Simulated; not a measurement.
# Cr2O2Br2, HSE06: a self-consistent calculation at fixed positions

Program: an electronic-structure code (development build), plane waves with its own PAW datasets. The cell is strained, with displaced atoms. It was generated, and needn't be a real material.

## Input

Lengths are in Å, energies in eV and positions fractional. Keys for the starting density, mixing and convergence are left out.

```yaml
crystal:
  lattice:
    - [3.906636, 0.027598, -0.012292]
    - [0.02309, 3.238302, -0.002834]
    - [-0.026602, -0.00733, 8.415473]
  atoms:
    - { symbol: Cr, position: [0.254995, 0.237138, 0.099632], spin: 3.0 }
    - { symbol: Cr, position: [0.748708, 0.73525, 0.906818], spin: 3.0 }
    - { symbol: O, position: [0.237525, 0.778365, 0.976996] }
    - { symbol: O, position: [0.7354, 0.246728, 0.030863] }
    - { symbol: Br, position: [0.246966, 0.746267, 0.310542] }
    - { symbol: Br, position: [0.769731, 0.2875, 0.67457] }
kpoints:
  mp_grid: { grid: [3, 3, 1], shift: [0, 0, 0] }
magnetization:
  spin_polarized: true
scf:
  occupations: { method: cold, width: 0.0851 }
hamiltonian:
  pseudopotentials: { kind: paw }
  xc: hse06
basis:
  ecutwfc: 420
```

## Result

The hybrid ran on the mesh above. Its free energy and density were then corrected to a 5×6×2 mesh, by adding the change that a PBE run showed between the two meshes.

- Free energy: -13462.3981 eV per cell, -2243.7330 eV per atom (its zero depends on the PAW datasets)
- Valence electrons: 54
- k-points at the start of the run: 5
- Spin: collinear
- Total spin moment of the cell: about 6.0 μB

Electrons near each atom are the smooth valence density's integral over a sphere (radii in Å: Cr 1.40, O 0.95, Br 1.40). The spheres may overlap, only waves up to 11 Å⁻¹ are summed, and the values aren't ionic charges. The spin moments are the program's own, from other spheres that don't overlap.

| Atom | Electrons | Spin moment, μB |
|---|---|---|
| Cr 1 | 14.07 | 2.29 |
| Cr 2 | 13.78 | 2.41 |
| O 3 | 5.85 | 0.02 |
| O 4 | 5.84 | 0.01 |
| Br 5 | 6.24 | -0.01 |
| Br 6 | 6.16 | -0.02 |

Long-wave Fourier components of the smooth valence density, as its integral over the cell times exp(-iG·r), in electrons:

| h k l | d, Å | Re | Im |
|---|---|---|---|
| 0 0 1 | 8.415 | 27.7 | -0.95 |
| 0 0 2 | 4.208 | 11.6 | -1.41 |
| 1 0 0 | 3.906 | 0.10 | -0.06 |
| 1 0 -1 | 3.552 | 16.0 | -0.77 |
| 1 0 1 | 3.535 | -17.2 | 0.51 |
| 0 1 0 | 3.238 | -0.03 | 0.01 |
| 0 1 -1 | 3.024 | 7.90 | 1.74 |
| 0 1 1 | 3.020 | -5.68 | -1.00 |
| 1 0 -2 | 2.872 | 9.76 | 0.67 |
| 1 0 2 | 2.854 | -10.6 | 1.15 |
| 0 0 3 | 2.805 | 7.97 | 0.37 |
| 0 1 -2 | 2.568 | 22.1 | 1.20 |
| 0 1 2 | 2.564 | -20.1 | -0.42 |
| 1 1 0 | 2.510 | -4.78 | -1.79 |

This state isn't known to be the ground state. A hybrid can settle in a wrong state on a partly filled d or f shell, so these values are doubtful.
